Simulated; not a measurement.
# Ti2O4, PBEsol with spin-orbit coupling: a self-consistent calculation at fixed positions

Program: an electronic-structure code (development build), plane waves with its own PAW datasets. The cell is strained, with displaced atoms. It was generated, and needn't be a real material.

## Input

Lengths are in Å, energies in eV and positions fractional. Keys for the starting density, mixing and convergence are left out.

```yaml
crystal:
  lattice:
    - [-1.86853642, 1.9697278, 4.62567211]
    - [1.87965564, -1.66519033, 4.5090453]
    - [1.9429038, 1.73955771, -4.50462568]
  atoms:
    - { symbol: Ti, position: [0.9943928, 0.9955823, 0.99691496], spin: 1, spin_axis: [0.37327, 0.33421, -0.86543] }
    - { symbol: Ti, position: [0.73845533, 0.2528567, 0.49192029], spin: 1, spin_axis: [0.37327, 0.33421, -0.86543] }
    - { symbol: O, position: [0.16732219, 0.1735522, 0.98681352] }
    - { symbol: O, position: [0.93777649, 0.42655335, 0.5101585] }
    - { symbol: O, position: [0.56798408, 0.06760324, 0.49081783] }
    - { symbol: O, position: [0.83198603, 0.81283018, 0.00085257] }
kpoints:
  mp_grid: { grid: [5, 5, 7], shift: [0.5, 0.0, 0.5] }
magnetization:
  noncollinear: true
  spin_orbit: true
scf:
  occupations: { method: fermi_dirac, width: 0.1073 }
hamiltonian:
  pseudopotentials: { kind: paw_fr }
  xc: pbesol
basis:
  ecutwfc: 420
```

## Result

- Free energy: -7192.9606 eV per cell, -1198.8268 eV per atom (its zero depends on the PAW datasets)
- Energy extrapolated to zero smearing: -7192.9606 eV per cell
- Valence electrons: 48
- k-points at the start of the run: 175
- Spin: spinor wavefunctions, with every site's spin moment under 0.01 μB

Electrons near each atom are the smooth valence density's integral over a sphere (radii in Å: Ti 1.40, O 0.95). The spheres may overlap, only waves up to 11 Å⁻¹ are summed, and the values aren't ionic charges.

| Atom | Electrons |
|---|---|
| Ti 1 | 13.77 |
| Ti 2 | 13.73 |
| O 3 | 5.97 |
| O 4 | 5.96 |
| O 5 | 5.99 |
| O 6 | 6.00 |

Long-wave Fourier components of the smooth valence density, as its integral over the cell times exp(-iG·r), in electrons:

| h k l | d, Å | Re | Im |
|---|---|---|---|
| 1 1 -1 | 4.560 | -0.02 | 0.34 |
| 0 1 0 | 3.524 | 12.1 | -11.9 |
| 1 0 -1 | 3.523 | 12.6 | -12.5 |
| 1 0 0 | 3.511 | 12.4 | 12.2 |
| 0 1 -1 | 3.353 | 11.9 | 12.5 |
| 0 0 1 | 2.712 | 0.01 | 0.17 |
| 1 -1 0 | 2.607 | 0.01 | -0.54 |
| 2 1 -1 | 2.429 | -1.13 | 1.93 |
| 1 1 0 | 2.382 | 2.48 | 0.49 |
| 1 2 -1 | 2.379 | -1.26 | -1.44 |
| 2 1 -2 | 2.378 | -1.80 | -0.97 |
| 2 0 -1 | 2.310 | 2.79 | 1.14 |
| 1 1 -2 | 2.283 | 2.58 | 0.00 |
| 2 2 -2 | 2.280 | 7.40 | 0.49 |

This state isn't known to be the ground state.
